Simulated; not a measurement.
# Pd2Se2, a composed functional: a self-consistent calculation at fixed positions

Program: an electronic-structure code (development build), plane waves with its own PAW datasets. The cell is a known structure type with other elements put in, at an estimated volume. It was generated, and needn't be a real material.

## Input

Lengths are in Å, energies in eV and positions fractional. Keys for the starting density, mixing and convergence are left out.

```yaml
crystal:
  lattice:
    - [3.69463325, 0.0, 0.0]
    - [-1.84731612, 3.19964948, 0.0]
    - [0.0, 0.0, 5.76039131]
  atoms:
    - { symbol: Pd, position: [0.0, 0.0, 0.0], spin: 1.0 }
    - { symbol: Pd, position: [0.0, 0.0, 0.5], spin: -1.0 }
    - { symbol: Se, position: [0.3333, 0.6667, 0.25], spin: 0.0 }
    - { symbol: Se, position: [0.6666, 0.3333, 0.75], spin: 0.0 }
kpoints:
  mp_grid: { grid: [6, 6, 3], shift: [0, 0, 0] }
magnetization:
  spin_polarized: true
scf:
  occupations: { method: gaussian, width: 0.017 }
hamiltonian:
  pseudopotentials: { kind: paw }
  xc: { exchange: pbesol, correlation: pbesol, exx: { coeff: 0.228 } }
basis:
  ecutwfc: 420
```

## Result

- Free energy: -24726.2694 eV per cell, -6181.5674 eV per atom (its zero depends on the PAW datasets)
- Energy extrapolated to zero smearing: -24726.2694 eV per cell
- Valence electrons: 68
- k-points at the start of the run: 34
- Spin: collinear
- Total spin moment of the cell: about 0.0 μB

Electrons near each atom are the smooth valence density's integral over a sphere (radii in Å: Pd 1.40, Se 1.40). The spheres may overlap, only waves up to 11 Å⁻¹ are summed, and the values aren't ionic charges. The spin moments are the program's own, from other spheres that don't overlap.

| Atom | Electrons | Spin moment, μB |
|---|---|---|
| Pd 1 | 17.51 | -0.01 |
| Pd 2 | 17.51 | -0.01 |
| Se 3 | 15.13 | -0.01 |
| Se 4 | 15.13 | -0.01 |

Long-wave Fourier components of the smooth valence density, as the integral over the cell of the density times exp(-iG·r), in electrons:

| h k l | d, Å | Re | Im |
|---|---|---|---|
| 0 1 0 | 3.200 | 13.2 | 0.00 |
| 1 0 0 | 3.200 | 13.2 | 0.00 |
| 1 -1 0 | 3.200 | 13.2 | 0.00 |
| 0 0 2 | 2.880 | 1.53 | 0.00 |
| 0 1 1 | 2.797 | 17.9 | 0.00 |
| 0 1 -1 | 2.797 | -17.9 | 0.00 |
| 1 0 1 | 2.797 | -17.9 | -0.01 |
| 1 0 -1 | 2.797 | 17.9 | 0.01 |
| 1 -1 1 | 2.797 | 17.9 | 0.01 |
| 1 -1 -1 | 2.797 | -17.9 | -0.01 |
| 0 1 2 | 2.141 | 24.6 | 0.00 |
| 0 1 -2 | 2.141 | 24.6 | 0.00 |
| 1 0 2 | 2.141 | 24.6 | 0.00 |
| 1 0 -2 | 2.141 | 24.6 | 0.00 |

This state isn't known to be the ground state.
